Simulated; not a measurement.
# Ge2Cl6RbSe, r2SCAN: a self-consistent calculation at fixed positions

Program: an electronic-structure code (development build), plane waves with its own PAW datasets. The cell is a crystal's, with a point defect. It was generated, and needn't be a real material.

## Input

Lengths are in Å, energies in eV and positions fractional. Keys for the starting density, mixing and convergence are left out.

```yaml
crystal:
  lattice:
    - [7.655806, -0.015257, 0.033157]
    - [-0.013258, 6.599018, -0.037374]
    - [-1.540789, -0.026852, 5.39122]
  atoms:
    - { symbol: Ge, position: [0.128233, 0.241505, 0.074164] }
    - { symbol: Ge, position: [0.873564, 0.743749, 0.929001] }
    - { symbol: Cl, position: [0.119988, 0.25449, 0.685822] }
    - { symbol: Cl, position: [0.871083, 0.74467, 0.330999] }
    - { symbol: Cl, position: [0.313657, 0.013314, 0.200088] }
    - { symbol: Cl, position: [0.669751, 0.510435, 0.821339] }
    - { symbol: Cl, position: [0.685976, 0.972082, 0.808971] }
    - { symbol: Cl, position: [0.32218, 0.483589, 0.178212] }
    - { symbol: Rb, position: [0.708622, 0.239959, 0.308056] }
    - { symbol: Se, position: [0.292549, 0.741964, 0.667741] }
kpoints:
  mp_grid: { grid: [3, 3, 4], shift: [0.0, 0.0, 0.0] }
magnetization:
  spin_polarized: false
scf:
  occupations: { method: gaussian, width: 0.1463 }
  lower_state_search: "off"
hamiltonian:
  pseudopotentials: { kind: paw }
  xc: r2scan
basis:
  ecutwfc: 500
```

## Result

- Free energy: -23869.4865 eV per cell, -2386.9486 eV per atom (its zero depends on the PAW datasets)
- Energy extrapolated to zero smearing: -23869.4229 eV per cell
- Valence electrons: 95
- k-points at the start of the run: 19
- Spin: not polarised

Electrons near each atom are the smooth valence density's integral over a sphere (radii in Å: Ge 1.40, Cl 1.28, Rb 1.40, Se 1.40). The spheres may overlap, only waves up to 11 Å⁻¹ are summed, and the values aren't ionic charges.

| Atom | Electrons |
|---|---|
| Ge 1 | 13.43 |
| Ge 2 | 13.27 |
| Cl 3 | 6.28 |
| Cl 4 | 6.23 |
| Cl 5 | 6.34 |
| Cl 6 | 6.29 |
| Cl 7 | 6.35 |
| Cl 8 | 6.28 |
| Rb 9 | 7.48 |
| Se 10 | 14.46 |

Long-wave Fourier components of the smooth valence density, as its integral over the cell times exp(-iG·r), in electrons:

| h k l | d, Å | Re | Im |
|---|---|---|---|
| 1 0 0 | 7.370 | 10.3 | -7.00 |
| 0 1 0 | 6.599 | -0.57 | 7.50 |
| 0 0 1 | 5.398 | 16.1 | 5.73 |
| 1 0 -1 | 5.056 | 11.6 | 5.46 |
| 1 -1 0 | 4.933 | 8.03 | 2.50 |
| 1 1 0 | 4.899 | -6.55 | -1.91 |
| 0 1 -1 | 4.201 | 18.9 | -3.03 |
| 0 1 1 | 4.155 | -19.9 | -6.01 |
| 1 1 -1 | 4.024 | -22.2 | -5.47 |
| 1 -1 -1 | 4.002 | 25.8 | 3.56 |
| 1 0 1 | 3.882 | 8.72 | 2.35 |
| 2 0 0 | 3.685 | -26.6 | 3.33 |
| 2 0 -1 | 3.519 | -0.82 | 1.23 |
| 1 -1 1 | 3.363 | 14.6 | -7.01 |

This state isn't known to be the ground state.
